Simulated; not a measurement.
# Ga4Be, a composed functional: a self-consistent calculation at fixed positions

Program: an electronic-structure code (development build), plane waves with its own PAW datasets. The cell is a known structure type with other elements put in, at an estimated volume. It was generated, and needn't be a real material.

## Input

Lengths are in Å, energies in eV and positions fractional. Keys for the starting density, mixing and convergence are left out.

```yaml
crystal:
  lattice:
    - [0.0, 4.008428, 0.0]
    - [4.008428, 0.0, 0.0]
    - [2.004214, 2.004214, -5.310717]
  atoms:
    - { symbol: Ga, position: [0.381, 0.381, 0.238] }
    - { symbol: Ga, position: [0.619, 0.619, 0.762] }
    - { symbol: Be, position: [0.0, 0.0, 0.0] }
    - { symbol: Ga, position: [0.75, 0.25, 0.5] }
    - { symbol: Ga, position: [0.25, 0.75, 0.5] }
kpoints:
  mp_grid: { grid: [5, 5, 4], shift: [0.0, 0.0, 0.5] }
magnetization:
  spin_polarized: false
scf:
  occupations: { method: fermi_dirac }
  lower_state_search: "off"
hamiltonian:
  pseudopotentials: { kind: paw }
  xc: { exchange: r2scan, correlation: pbesol }
basis:
  ecutwfc: 500
```

## Result

- Free energy: -15272.3445 eV per cell, -3054.4689 eV per atom (its zero depends on the PAW datasets)
- Energy extrapolated to zero smearing: -15272.3170 eV per cell
- Valence electrons: 54
- k-points at the start of the run: 30
- Spin: not polarised

Electrons near each atom are the smooth valence density's integral over a sphere (radii in Å: Ga 1.40, Be 1.31). The spheres may overlap, only waves up to 11 Å⁻¹ are summed, and the values aren't ionic charges.

| Atom | Electrons |
|---|---|
| Ga 1 | 12.39 |
| Ga 2 | 12.39 |
| Be 3 | 1.15 |
| Ga 4 | 12.32 |
| Ga 5 | 12.32 |

Long-wave Fourier components of the smooth valence density, as its integral over the cell times exp(-iG·r), in electrons:

| h k l | d, Å | Re | Im |
|---|---|---|---|
| 0 0 1 | 5.311 | -19.7 | 0.00 |
| 0 1 0 | 3.750 | -14.1 | 0.00 |
| 0 1 1 | 3.750 | -14.1 | 0.00 |
| 1 0 0 | 3.750 | -14.1 | 0.00 |
| 1 0 1 | 3.750 | -14.1 | 0.00 |
| 1 1 1 | 2.834 | 0.27 | 0.00 |
| 1 -1 0 | 2.834 | 0.29 | 0.00 |
| 0 0 2 | 2.655 | 0.43 | 0.00 |
| 0 1 2 | 2.654 | 10.8 | 0.00 |
| 0 1 -1 | 2.654 | 10.8 | 0.00 |
| 1 0 2 | 2.654 | 10.8 | 0.00 |
| 1 0 -1 | 2.654 | 10.8 | 0.00 |
| 1 1 0 | 2.501 | 17.6 | 0.00 |
| 1 1 2 | 2.501 | 17.6 | 0.00 |

This state isn't known to be the ground state.
